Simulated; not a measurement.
# CH4, PBE: a self-consistent calculation at fixed positions

Program: an electronic-structure code (development build), plane waves with its own PAW datasets. The system is an isolated atom, molecule or cluster in a periodic box.

## Input

Lengths are in Å, energies in eV and positions fractional. Keys for the starting density, mixing and convergence are left out.

```yaml
crystal:
  lattice:
    - [12.327897, 0.0, 0.0]
    - [0.0, 12.23724, 0.0]
    - [0.0, 0.0, 12.491816]
  atoms:
    - { symbol: C, position: [0.481660013, 0.511121121, 0.499206275] }
    - { symbol: H, position: [0.564187669, 0.492091133, 0.52066399] }
    - { symbol: H, position: [0.437727267, 0.550571459, 0.569906465] }
    - { symbol: H, position: [0.435812331, 0.439040935, 0.47940438] }
    - { symbol: H, position: [0.484481287, 0.560959065, 0.430093535] }
kpoints:
  mp_grid: { grid: [1, 1, 1], shift: [0.0, 0.0, 0.0] }
magnetization:
  spin_polarized: false
scf:
  occupations: { method: fermi_dirac }
  lower_state_search: "off"
hamiltonian:
  pseudopotentials: { kind: paw }
  xc: pbe
basis:
  ecutwfc: 420
```

## Result

- Free energy: -315.6138 eV per cell, -63.1228 eV per atom (its zero depends on the PAW datasets)
- Energy extrapolated to zero smearing: -315.6138 eV per cell
- Valence electrons: 8
- k-points at the start of the run: 1
- Spin: not polarised

Electrons near each atom are the smooth valence density's integral over a sphere (radii in Å: C 1.06, H 0.66). The spheres may overlap, only waves up to 11 Å⁻¹ are summed, and the values aren't ionic charges.

| Atom | Electrons |
|---|---|
| C 1 | 4.61 |
| H 2 | 0.89 |
| H 3 | 0.81 |
| H 4 | 0.89 |
| H 5 | 0.91 |

Long-wave Fourier components of the smooth valence density, as its integral over the cell times exp(-iG·r), in electrons:

| h k l | d, Å | Re | Im |
|---|---|---|---|
| 0 0 1 | 12.492 | -7.58 | -0.01 |
| 1 0 0 | 12.328 | -7.52 | -0.91 |
| 0 1 0 | 12.237 | -7.57 | 0.53 |
| 1 0 1 | 8.774 | 7.15 | 0.89 |
| 1 0 -1 | 8.774 | 7.12 | 0.81 |
| 0 1 1 | 8.742 | 7.17 | -0.46 |
| 0 1 -1 | 8.742 | 7.20 | -0.46 |
| 1 1 0 | 8.685 | 7.18 | 0.32 |
| 1 -1 0 | 8.685 | 7.06 | 1.35 |
| 1 1 1 | 7.131 | -6.81 | -0.30 |
| 1 1 -1 | 7.131 | -6.80 | -0.34 |
| 1 -1 1 | 7.131 | -6.72 | -1.30 |
| 1 -1 -1 | 7.131 | -6.69 | -1.16 |
| 0 0 2 | 6.246 | 6.47 | 0.03 |

This state isn't known to be the ground state.
